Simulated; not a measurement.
# Pt4As8, PBE with spin-orbit coupling: a self-consistent calculation at fixed positions

Program: an electronic-structure code (development build), plane waves with its own PAW datasets. The cell is strained, with displaced atoms. It was generated, and needn't be a real material.

## Input

Lengths are in Å, energies in eV and positions fractional. Keys for the starting density, mixing and convergence are left out.

```yaml
crystal:
  lattice:
    - [5.851693, -0.007217, -0.01624]
    - [-0.007217, 5.871695, -0.011502]
    - [-0.01624, -0.011502, 5.882191]
  atoms:
    - { symbol: Pt, position: [0.987618, 0.013541, 0.007816] }
    - { symbol: Pt, position: [0.484238, 0.991497, 0.503784] }
    - { symbol: Pt, position: [0.509273, 0.483679, 0.009459] }
    - { symbol: Pt, position: [0.99712, 0.499975, 0.465945] }
    - { symbol: As, position: [0.387349, 0.376371, 0.386265] }
    - { symbol: As, position: [0.120251, 0.622104, 0.888843] }
    - { symbol: As, position: [0.888098, 0.095955, 0.621191] }
    - { symbol: As, position: [0.601838, 0.88845, 0.110449] }
    - { symbol: As, position: [0.601082, 0.609316, 0.614542] }
    - { symbol: As, position: [0.886715, 0.402944, 0.107706] }
    - { symbol: As, position: [0.090019, 0.891512, 0.379647] }
    - { symbol: As, position: [0.384807, 0.105212, 0.897787] }
kpoints:
  mp_grid: { grid: [3, 3, 3], shift: [0.0, 0.0, 0.5] }
magnetization:
  noncollinear: true
  spin_orbit: true
scf:
  occupations: { method: methfessel_paxton, width: 0.1359 }
hamiltonian:
  pseudopotentials: { kind: paw_fr }
  xc: pbe
basis:
  ecutwfc: 420
```

## Result

- Free energy: -89084.3174 eV per cell, -7423.6931 eV per atom (its zero depends on the PAW datasets)
- Energy extrapolated to zero smearing: -89084.3174 eV per cell
- Valence electrons: 192
- k-points at the start of the run: 14
- Spin: spinor wavefunctions, with every site's spin moment under 0.01 μB

Electrons near each atom are the smooth valence density's integral over a sphere (radii in Å: Pt 1.40, As 1.40). The spheres may overlap, only waves up to 11 Å⁻¹ are summed, and the values aren't ionic charges.

| Atom | Electrons |
|---|---|
| Pt 1 | 17.42 |
| Pt 2 | 17.32 |
| Pt 3 | 17.42 |
| Pt 4 | 17.33 |
| As 5 | 14.53 |
| As 6 | 14.32 |
| As 7 | 14.47 |
| As 8 | 14.53 |
| As 9 | 14.41 |
| As 10 | 14.78 |
| As 11 | 14.62 |
| As 12 | 14.57 |

Long-wave Fourier components of the smooth valence density, as its integral over the cell times exp(-iG·r), in electrons:

| h k l | d, Å | Re | Im |
|---|---|---|---|
| 0 0 1 | 5.882 | 2.34 | -4.86 |
| 0 1 0 | 5.872 | 1.67 | -0.14 |
| 1 0 0 | 5.852 | -0.26 | 0.28 |
| 0 1 -1 | 4.164 | 0.69 | -5.87 |
| 1 0 -1 | 4.160 | -0.58 | 4.94 |
| 1 -1 0 | 4.150 | 1.62 | -2.29 |
| 0 1 1 | 4.147 | -1.49 | 1.51 |
| 1 1 0 | 4.140 | 0.50 | -0.05 |
| 1 0 1 | 4.137 | -0.28 | -1.87 |
| 1 1 -1 | 3.396 | 9.24 | -4.34 |
| 1 -1 -1 | 3.393 | 9.02 | -1.32 |
| 1 -1 1 | 3.389 | 3.76 | 0.23 |
| 1 1 1 | 3.375 | 10.3 | 3.52 |
| 0 0 2 | 2.941 | 53.7 | 1.46 |

This state isn't known to be the ground state.
